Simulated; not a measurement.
# P2Li6, a composed functional: a self-consistent calculation at fixed positions

Program: an electronic-structure code (development build), plane waves with its own PAW datasets. The cell is a known structure type with other elements put in, at an estimated volume. It was generated, and needn't be a real material.

## Input

Lengths are in Å, energies in eV and positions fractional. Keys for the starting density, mixing and convergence are left out.

```yaml
crystal:
  lattice:
    - [2.136257, 3.700102, 0.0]
    - [-2.136257, 3.700102, 0.0]
    - [0.0, 0.0, 7.606184]
  atoms:
    - { symbol: P, position: [0.3333, 0.3334, 0.25] }
    - { symbol: P, position: [0.6666, 0.6667, 0.75] }
    - { symbol: Li, position: [0.0, 0.0, 0.25] }
    - { symbol: Li, position: [0.0, 0.0, 0.75] }
    - { symbol: Li, position: [0.3333, 0.3334, 0.597] }
    - { symbol: Li, position: [0.6666, 0.6667, 0.097] }
    - { symbol: Li, position: [0.3333, 0.3334, 0.903] }
    - { symbol: Li, position: [0.6667, 0.6667, 0.403] }
kpoints:
  mp_grid: { grid: [3, 3, 2], shift: [0, 0, 0] }
magnetization:
  spin_polarized: false
scf:
  occupations: { method: methfessel_paxton, width: 0.249 }
hamiltonian:
  pseudopotentials: { kind: paw }
  xc:
    exchange: hjs_pbesol
    correlation: pbesol
    exx: { coeff: 0.19, omega: 0.275 }
basis:
  ecutwfc: 420
```

## Result

The hybrid ran on the mesh above. Its free energy and density were then corrected to a 5×5×3 mesh, by adding the change that a PBEsol run showed between the two meshes.

- Free energy: -2714.2500 eV per cell, -339.2813 eV per atom (its zero depends on the PAW datasets)
- Valence electrons: 28
- k-points at the start of the run: 10
- Spin: not polarised

Electrons near each atom are the smooth valence density's integral over a sphere (radii in Å: P 1.39, Li 1.40). The spheres may overlap, only waves up to 11 Å⁻¹ are summed, and the values aren't ionic charges.

| Atom | Electrons |
|---|---|
| P 1 | 4.49 |
| P 2 | 4.49 |
| Li 3 | 2.93 |
| Li 4 | 2.93 |
| Li 5 | 2.75 |
| Li 6 | 2.75 |
| Li 7 | 2.75 |
| Li 8 | 2.75 |

Long-wave Fourier components of the smooth valence density, as its integral over the cell times exp(-iG·r), in electrons:

| h k l | d, Å | Re | Im |
|---|---|---|---|
| 0 0 2 | 3.803 | -7.06 | 0.00 |
| 0 1 0 | 3.700 | -2.76 | 0.00 |
| 1 0 0 | 3.700 | -2.76 | 0.00 |
| 1 1 0 | 3.700 | -2.76 | 0.00 |
| 0 1 1 | 3.327 | -0.05 | 0.00 |
| 0 1 -1 | 3.327 | 0.05 | 0.00 |
| 1 0 1 | 3.327 | -0.05 | 0.00 |
| 1 0 -1 | 3.327 | 0.05 | 0.00 |
| 1 1 1 | 3.327 | 0.06 | 0.00 |
| 1 1 -1 | 3.327 | -0.05 | 0.00 |
| 0 1 2 | 2.652 | -3.45 | 0.00 |
| 0 1 -2 | 2.652 | -3.45 | 0.00 |
| 1 0 2 | 2.652 | -3.45 | 0.00 |
| 1 0 -2 | 2.652 | -3.44 | 0.00 |

This state isn't known to be the ground state.
